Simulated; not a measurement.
# W2Cd2O8, r2SCAN: a self-consistent calculation at fixed positions

Program: an electronic-structure code (development build), plane waves with its own PAW datasets. The cell matches entry 1520645 of the Crystallography Open Database, at 1.026 times its volume per atom.

## Input

Lengths are in Å, energies in eV and positions fractional. Keys for the starting density, mixing and convergence are left out.

```yaml
crystal:
  lattice:
    - [5.083459, 0.0, 0.0]
    - [0.0, 5.920717, 0.0]
    - [-0.132089, 0.0, 5.126235]
  atoms:
    - { symbol: W, position: [0.0, 0.17855, 0.25] }
    - { symbol: W, position: [0.0, 0.82145, 0.75] }
    - { symbol: Cd, position: [0.5, 0.69729, 0.25] }
    - { symbol: Cd, position: [0.5, 0.30271, 0.75] }
    - { symbol: O, position: [0.2018, 0.0955, 0.9504] }
    - { symbol: O, position: [0.7982, 0.0955, 0.5496] }
    - { symbol: O, position: [0.7982, 0.9045, 0.0496] }
    - { symbol: O, position: [0.2018, 0.9045, 0.4504] }
    - { symbol: O, position: [0.242, 0.3703, 0.3839] }
    - { symbol: O, position: [0.758, 0.3703, 0.1161] }
    - { symbol: O, position: [0.758, 0.6297, 0.6161] }
    - { symbol: O, position: [0.242, 0.6297, 0.8839] }
kpoints:
  mp_grid: { grid: [4, 3, 4], shift: [0.5, 0.5, 0.5] }
magnetization:
  spin_polarized: false
scf:
  occupations: { method: fermi_dirac }
  lower_state_search: "off"
hamiltonian:
  pseudopotentials: { kind: paw }
  xc: r2scan
basis:
  ecutwfc: 500
```

## Result

- Free energy: -41883.6764 eV per cell, -3490.3064 eV per atom (its zero depends on the PAW datasets)
- Energy extrapolated to zero smearing: -41883.6764 eV per cell
- Valence electrons: 116
- k-points at the start of the run: 16
- Spin: not polarised

Electrons near each atom are the smooth valence density's integral over a sphere (radii in Å: W 1.40, Cd 1.40, O 0.95). The spheres may overlap, only waves up to 11 Å⁻¹ are summed, and the values aren't ionic charges.

| Atom | Electrons |
|---|---|
| W 1 | 13.42 |
| W 2 | 13.42 |
| Cd 3 | 18.59 |
| Cd 4 | 18.59 |
| O 5 | 5.78 |
| O 6 | 5.78 |
| O 7 | 5.78 |
| O 8 | 5.78 |
| O 9 | 5.77 |
| O 10 | 5.77 |
| O 11 | 5.77 |
| O 12 | 5.77 |

Long-wave Fourier components of the smooth valence density, as its integral over the cell times exp(-iG·r), in electrons:

| h k l | d, Å | Re | Im |
|---|---|---|---|
| 0 1 0 | 5.921 | 1.47 | 0.00 |
| 1 0 0 | 5.082 | -5.18 | 0.00 |
| 0 1 1 | 3.876 | 6.70 | 0.00 |
| 0 1 -1 | 3.876 | -6.70 | 0.00 |
| 1 1 0 | 3.856 | 21.9 | 0.00 |
| 1 -1 0 | 3.856 | 21.9 | 0.00 |
| 1 1 -1 | 3.111 | 39.2 | 0.00 |
| 1 -1 -1 | 3.111 | -39.2 | 0.00 |
| 1 1 1 | 3.053 | -37.7 | 0.00 |
| 1 -1 1 | 3.053 | 37.7 | 0.00 |
| 0 2 0 | 2.960 | -24.4 | 0.00 |
| 0 2 1 | 2.564 | -8.76 | 0.00 |
| 0 2 -1 | 2.564 | 8.76 | 0.00 |
| 0 0 2 | 2.563 | -20.9 | 0.00 |

This state isn't known to be the ground state.
